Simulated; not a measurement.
# Cu2I4, PBEsol with spin-orbit coupling: a self-consistent calculation at fixed positions

Program: an electronic-structure code (development build), plane waves with its own PAW datasets. The cell is a known structure type with other elements put in, at an estimated volume. It was generated, and needn't be a real material.

## Input

Lengths are in Å, energies in eV and positions fractional. Keys for the starting density, mixing and convergence are left out.

```yaml
crystal:
  lattice:
    - [2.038151, 3.530178, 6.810652]
    - [-2.038151, 3.530178, 0.0]
    - [2.038151, 3.530178, -6.810652]
  atoms:
    - { symbol: Cu, position: [0.0, 0.0, 0.0], spin: 1, spin_axis: [0.25678, 0.44476, -0.85805] }
    - { symbol: Cu, position: [0.5, 0.0, 0.5], spin: 1, spin_axis: [0.25678, 0.44476, -0.85805] }
    - { symbol: I, position: [0.291665, 0.33334, 0.041665] }
    - { symbol: I, position: [0.791665, 0.33334, 0.541665] }
    - { symbol: I, position: [0.208335, 0.66666, 0.458335] }
    - { symbol: I, position: [0.708335, 0.66666, 0.958335] }
kpoints:
  mp_grid: { grid: [3, 5, 3], shift: [0.0, 0.5, 0.0] }
magnetization:
  noncollinear: true
  spin_orbit: true
scf:
  occupations: { method: fermi_dirac }
hamiltonian:
  pseudopotentials: { kind: paw_fr }
  xc: pbesol
basis:
  ecutwfc: 420
```

## Result

- Free energy: -42919.2016 eV per cell, -7153.2003 eV per atom (its zero depends on the PAW datasets)
- Energy extrapolated to zero smearing: -42919.0698 eV per cell
- Valence electrons: 106
- k-points at the start of the run: 23
- Spin: spinor wavefunctions, with every site's spin moment under 0.01 μB

Electrons near each atom are the smooth valence density's integral over a sphere (radii in Å: Cu 1.40, I 1.40). The spheres may overlap, only waves up to 11 Å⁻¹ are summed, and the values aren't ionic charges.

| Atom | Electrons |
|---|---|
| Cu 1 | 18.11 |
| Cu 2 | 18.11 |
| I 3 | 14.98 |
| I 4 | 14.98 |
| I 5 | 14.98 |
| I 6 | 14.98 |

Long-wave Fourier components of the smooth valence density, as its integral over the cell times exp(-iG·r), in electrons:

| h k l | d, Å | Re | Im |
|---|---|---|---|
| 1 0 -1 | 6.811 | 35.7 | 0.00 |
| 0 1 0 | 3.530 | 8.07 | 0.00 |
| 1 0 1 | 3.530 | 8.07 | 0.00 |
| 1 1 1 | 3.530 | 8.08 | 0.00 |
| 2 0 -2 | 3.405 | -14.0 | 0.00 |
| 0 0 2 | 3.134 | 65.7 | 0.00 |
| 1 -1 -1 | 3.134 | 65.7 | 0.00 |
| 2 0 0 | 3.134 | -6.70 | 0.00 |
| 1 1 -1 | 3.134 | -6.69 | 0.00 |
| 0 1 2 | 3.134 | -6.69 | 0.00 |
| 2 1 0 | 3.134 | 65.7 | 0.00 |
| 1 0 -3 | 2.451 | 42.7 | 0.00 |
| 2 1 -2 | 2.451 | 42.7 | 0.00 |
| 2 -1 -2 | 2.451 | 42.7 | 0.00 |

This state isn't known to be the ground state.
